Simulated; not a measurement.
# Yb4Mg4Pd4, PBE: a self-consistent calculation at fixed positions

Program: an electronic-structure code (development build), plane waves with its own PAW datasets. The cell matches entry 1536953 of the Crystallography Open Database, at 1.024 times its volume per atom.

## Input

Lengths are in Å, energies in eV and positions fractional. Keys for the starting density, mixing and convergence are left out.

```yaml
crystal:
  lattice:
    - [7.351548, 0.0, 0.0]
    - [0.0, 4.276477, 0.0]
    - [0.0, 0.0, 8.572103]
  atoms:
    - { symbol: Yb, position: [0.03129, 0.25, 0.67482] }
    - { symbol: Yb, position: [0.46871, 0.75, 0.17482] }
    - { symbol: Yb, position: [0.53129, 0.25, 0.82518] }
    - { symbol: Yb, position: [0.96871, 0.75, 0.32518] }
    - { symbol: Mg, position: [0.1393, 0.25, 0.0612] }
    - { symbol: Mg, position: [0.3607, 0.75, 0.5612] }
    - { symbol: Mg, position: [0.6393, 0.25, 0.4388] }
    - { symbol: Mg, position: [0.8607, 0.75, 0.9388] }
    - { symbol: Pd, position: [0.26713, 0.25, 0.37288] }
    - { symbol: Pd, position: [0.23287, 0.75, 0.87288] }
    - { symbol: Pd, position: [0.76713, 0.25, 0.12712] }
    - { symbol: Pd, position: [0.73287, 0.75, 0.62712] }
kpoints:
  mp_grid: { grid: [3, 4, 2], shift: [0.0, 0.0, 0.0] }
magnetization:
  spin_polarized: false
scf:
  occupations: { method: fermi_dirac }
  lower_state_search: "off"
hamiltonian:
  pseudopotentials: { kind: paw }
  xc: pbe
basis:
  ecutwfc: 420
```

## Result

- Free energy: -90774.6139 eV per cell, -7564.5512 eV per atom (its zero depends on the PAW datasets)
- Energy extrapolated to zero smearing: -90774.3543 eV per cell
- Valence electrons: 208
- k-points at the start of the run: 12
- Spin: not polarised

Electrons near each atom are the smooth valence density's integral over a sphere (radii in Å: Yb 1.40, Mg 1.40, Pd 1.40). The spheres may overlap, only waves up to 11 Å⁻¹ are summed, and the values aren't ionic charges.

| Atom | Electrons |
|---|---|
| Yb 1 | 21.99 |
| Yb 2 | 21.99 |
| Yb 3 | 21.99 |
| Yb 4 | 21.99 |
| Mg 5 | 9.03 |
| Mg 6 | 9.03 |
| Mg 7 | 9.03 |
| Mg 8 | 9.03 |
| Pd 9 | 17.29 |
| Pd 10 | 17.29 |
| Pd 11 | 17.29 |
| Pd 12 | 17.29 |

Long-wave Fourier components of the smooth valence density, as its integral over the cell times exp(-iG·r), in electrons:

| h k l | d, Å | Re | Im |
|---|---|---|---|
| 1 0 1 | 5.580 | -11.9 | 0.00 |
| 1 0 -1 | 5.580 | -11.9 | 0.00 |
| 0 0 2 | 4.286 | -23.6 | 0.00 |
| 0 1 1 | 3.827 | 15.0 | 0.00 |
| 0 1 -1 | 3.827 | -15.0 | 0.00 |
| 1 0 2 | 3.703 | 25.4 | 0.00 |
| 1 0 -2 | 3.703 | -25.4 | 0.00 |
| 2 0 0 | 3.676 | 9.41 | 0.00 |
| 1 1 1 | 3.394 | 20.4 | 0.00 |
| 1 1 -1 | 3.394 | 20.4 | 0.00 |
| 1 -1 1 | 3.394 | -20.4 | 0.00 |
| 1 -1 -1 | 3.394 | -20.4 | 0.00 |
| 2 0 1 | 3.378 | 20.7 | 0.00 |
| 2 0 -1 | 3.378 | -20.7 | 0.00 |

This state isn't known to be the ground state.
